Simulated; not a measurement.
# Pb4S4, r2SCAN: a self-consistent calculation at fixed positions

Program: an electronic-structure code (development build), plane waves with its own PAW datasets. The cell is strained, with displaced atoms. It was generated, and needn't be a real material.

## Input

Lengths are in Å, energies in eV and positions fractional. Keys for the starting density, mixing and convergence are left out.

```yaml
crystal:
  lattice:
    - [-5.793713, -0.045267, -0.066862]
    - [0.066862, 0.063311, 5.804303]
    - [2.975555, 5.963643, 2.998894]
  atoms:
    - { symbol: Pb, position: [0.001412, 0.93485, 0.020347] }
    - { symbol: Pb, position: [0.551439, 0.541785, 0.986538] }
    - { symbol: Pb, position: [0.775094, 0.774858, 0.487206] }
    - { symbol: Pb, position: [0.279718, 0.228382, 0.498821] }
    - { symbol: S, position: [0.691772, 0.236031, 0.492477] }
    - { symbol: S, position: [0.284878, 0.707369, 0.551113] }
    - { symbol: S, position: [0.981931, 0.513935, 0.982776] }
    - { symbol: S, position: [0.513872, 0.931413, 0.019833] }
kpoints:
  mp_grid: { grid: [4, 4, 3], shift: [0.5, 0.0, 0.5] }
magnetization:
  spin_polarized: false
scf:
  occupations: { method: cold, width: 0.2143 }
  lower_state_search: "off"
hamiltonian:
  pseudopotentials: { kind: paw }
  xc: r2scan
basis:
  ecutwfc: 500
```

## Result

- Free energy: -51310.0057 eV per cell, -6413.7507 eV per atom (its zero depends on the PAW datasets)
- Energy extrapolated to zero smearing: -51310.0057 eV per cell
- Valence electrons: 80
- k-points at the start of the run: 24
- Spin: not polarised

Electrons near each atom are the smooth valence density's integral over a sphere (radii in Å: Pb 1.40, S 1.32). The spheres may overlap, only waves up to 11 Å⁻¹ are summed, and the values aren't ionic charges.

| Atom | Electrons |
|---|---|
| Pb 1 | 11.93 |
| Pb 2 | 12.18 |
| Pb 3 | 11.91 |
| Pb 4 | 12.01 |
| S 5 | 5.40 |
| S 6 | 5.36 |
| S 7 | 5.42 |
| S 8 | 5.44 |

Long-wave Fourier components of the smooth valence density, as its integral over the cell times exp(-iG·r), in electrons:

| h k l | d, Å | Re | Im |
|---|---|---|---|
| 0 0 1 | 5.908 | 0.12 | -0.25 |
| 0 1 1 | 5.253 | -3.80 | 6.15 |
| 1 0 -1 | 5.232 | 1.26 | 5.78 |
| 1 0 0 | 5.170 | -2.48 | 4.12 |
| 0 1 0 | 5.165 | 1.33 | 9.21 |
| 1 -1 -1 | 4.147 | 0.26 | 1.13 |
| 1 1 0 | 4.053 | -1.97 | 2.34 |
| 1 -1 -2 | 3.437 | 20.1 | -7.60 |
| 1 -1 0 | 3.353 | 20.4 | -4.97 |
| 1 1 1 | 3.349 | 19.6 | -5.73 |
| 1 1 -1 | 3.336 | 17.8 | -8.04 |
| 0 1 2 | 3.292 | 2.75 | 2.06 |
| 1 0 -2 | 3.280 | 2.06 | 4.89 |
| 1 0 1 | 3.234 | 3.60 | 1.90 |

This state isn't known to be the ground state.
